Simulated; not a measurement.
# Ag2Y2, PBEsol: a self-consistent calculation at fixed positions

Program: an electronic-structure code (development build), plane waves with its own PAW datasets. The cell is a known structure type with other elements put in, at an estimated volume, with no exact symmetry. It was generated, and needn't be a real material.

## Input

Lengths are in Å, energies in eV and positions fractional. Keys for the starting density, mixing and convergence are left out.

```yaml
crystal:
  lattice:
    - [3.51058449, -0.00511478, -3.72996055]
    - [0.03373546, 3.61395148, 0.03885124]
    - [3.45091569, 0.07258669, 3.67029175]
  atoms:
    - { symbol: Ag, position: [0.948591, 0.954035, 0.002367] }
    - { symbol: Ag, position: [0.489317, 0.032696, 0.542385] }
    - { symbol: "Y", position: [0.032116, 0.561135, 0.490319] }
    - { symbol: "Y", position: [0.490932, 0.534259, 0.065776] }
kpoints:
  mp_grid: { grid: [4, 5, 4], shift: [0.5, 0.0, 0.0] }
magnetization:
  spin_polarized: false
scf:
  occupations: { method: fermi_dirac, width: 0.0757 }
  lower_state_search: "off"
hamiltonian:
  pseudopotentials: { kind: paw }
  xc: pbesol
basis:
  ecutwfc: 420
```

## Result

- Free energy: -22635.5853 eV per cell, -5658.8963 eV per atom (its zero depends on the PAW datasets)
- Energy extrapolated to zero smearing: -22635.5616 eV per cell
- Valence electrons: 60
- k-points at the start of the run: 40
- Spin: not polarised

Electrons near each atom are the smooth valence density's integral over a sphere (radii in Å: Ag 1.40, Y 1.40). The spheres may overlap, only waves up to 11 Å⁻¹ are summed, and the values aren't ionic charges.

| Atom | Electrons |
|---|---|
| Ag 1 | 18.17 |
| Ag 2 | 18.17 |
| Y 3 | 8.89 |
| Y 4 | 8.88 |

Long-wave Fourier components of the smooth valence density, as the integral over the cell of the density times exp(-iG·r), in electrons:

| h k l | d, Å | Re | Im |
|---|---|---|---|
| 1 0 0 | 5.113 | -0.96 | 1.99 |
| 0 0 1 | 5.027 | -0.09 | 0.30 |
| 1 0 -1 | 3.699 | 15.2 | 8.27 |
| 0 1 0 | 3.613 | 15.5 | 4.90 |
| 1 0 1 | 3.480 | 15.2 | 4.48 |
| 0 1 1 | 2.974 | 1.59 | 10.4 |
| 1 -1 0 | 2.951 | 0.36 | -2.55 |
| 1 1 0 | 2.950 | -1.39 | 10.9 |
| 0 1 -1 | 2.895 | -0.94 | -0.12 |
| 1 -1 -1 | 2.613 | 28.6 | 9.60 |
| 1 1 -1 | 2.557 | 27.3 | 6.37 |
| 2 0 0 | 2.556 | 27.8 | 6.92 |
| 1 1 1 | 2.531 | 26.2 | -2.53 |
| 0 0 2 | 2.514 | 27.1 | -8.37 |

This state isn't known to be the ground state.
